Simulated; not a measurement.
# Re4Pd4Sn4, r2SCAN: a self-consistent calculation at fixed positions

Program: an electronic-structure code (development build), plane waves with its own PAW datasets. The cell is a known structure type with other elements put in, then strained and with its atoms displaced. It was generated, and needn't be a real material.

## Input

Lengths are in Å, energies in eV and positions fractional. Keys for the starting density, mixing and convergence are left out.

```yaml
crystal:
  lattice:
    - [6.809016, -0.002532, 0.013121]
    - [-0.001585, 4.349182, -0.027551]
    - [0.014005, -0.046972, 7.477109]
  atoms:
    - { symbol: Re, position: [0.965919, 0.221004, 0.699036] }
    - { symbol: Re, position: [0.479156, 0.74806, 0.18023] }
    - { symbol: Re, position: [0.533889, 0.219974, 0.801511] }
    - { symbol: Re, position: [0.007328, 0.74736, 0.337352] }
    - { symbol: Pd, position: [0.226021, 0.263492, 0.082143] }
    - { symbol: Pd, position: [0.331492, 0.752148, 0.589947] }
    - { symbol: Pd, position: [0.68423, 0.192912, 0.391951] }
    - { symbol: Pd, position: [0.813929, 0.738008, 0.940172] }
    - { symbol: Sn, position: [0.317441, 0.119236, 0.399113] }
    - { symbol: Sn, position: [0.173962, 0.799722, 0.87832] }
    - { symbol: Sn, position: [0.824078, 0.239637, 0.104021] }
    - { symbol: Sn, position: [0.709208, 0.837029, 0.603055] }
kpoints:
  mp_grid: { grid: [3, 4, 3], shift: [0.0, 0.0, 0.0] }
magnetization:
  spin_polarized: false
scf:
  occupations: { method: fermi_dirac }
  lower_state_search: "off"
hamiltonian:
  pseudopotentials: { kind: paw }
  xc: r2scan
basis:
  ecutwfc: 500
```

## Result

- Free energy: -95607.4995 eV per cell, -7967.2916 eV per atom (its zero depends on the PAW datasets)
- Energy extrapolated to zero smearing: -95607.2966 eV per cell
- Valence electrons: 188
- k-points at the start of the run: 19
- Spin: not polarised

Electrons near each atom are the smooth valence density's integral over a sphere (radii in Å: Re 1.40, Pd 1.40, Sn 1.40). The spheres may overlap, only waves up to 11 Å⁻¹ are summed, and the values aren't ionic charges.

| Atom | Electrons |
|---|---|
| Re 1 | 13.41 |
| Re 2 | 13.32 |
| Re 3 | 13.33 |
| Re 4 | 13.25 |
| Pd 5 | 17.49 |
| Pd 6 | 17.84 |
| Pd 7 | 17.83 |
| Pd 8 | 17.65 |
| Sn 9 | 12.94 |
| Sn 10 | 12.57 |
| Sn 11 | 12.58 |
| Sn 12 | 12.91 |

Long-wave Fourier components of the smooth valence density, as its integral over the cell times exp(-iG·r), in electrons:

| h k l | d, Å | Re | Im |
|---|---|---|---|
| 0 0 1 | 7.477 | 0.57 | -0.58 |
| 1 0 0 | 6.809 | -2.65 | 3.64 |
| 1 0 1 | 5.044 | 10.6 | 3.26 |
| 1 0 -1 | 5.025 | 16.7 | -2.72 |
| 0 1 0 | 4.349 | 23.9 | 2.67 |
| 0 1 -1 | 3.780 | -1.42 | -5.71 |
| 0 1 1 | 3.739 | -24.3 | -2.44 |
| 0 0 2 | 3.738 | 6.75 | 0.15 |
| 1 -1 0 | 3.666 | -11.5 | -0.71 |
| 1 1 0 | 3.664 | 1.20 | 3.79 |
| 2 0 0 | 3.405 | -25.6 | 10.7 |
| 1 -1 1 | 3.308 | 19.0 | -3.42 |
| 1 1 -1 | 3.301 | -11.9 | -7.40 |
| 1 0 2 | 3.282 | -6.90 | 4.94 |

This state isn't known to be the ground state.
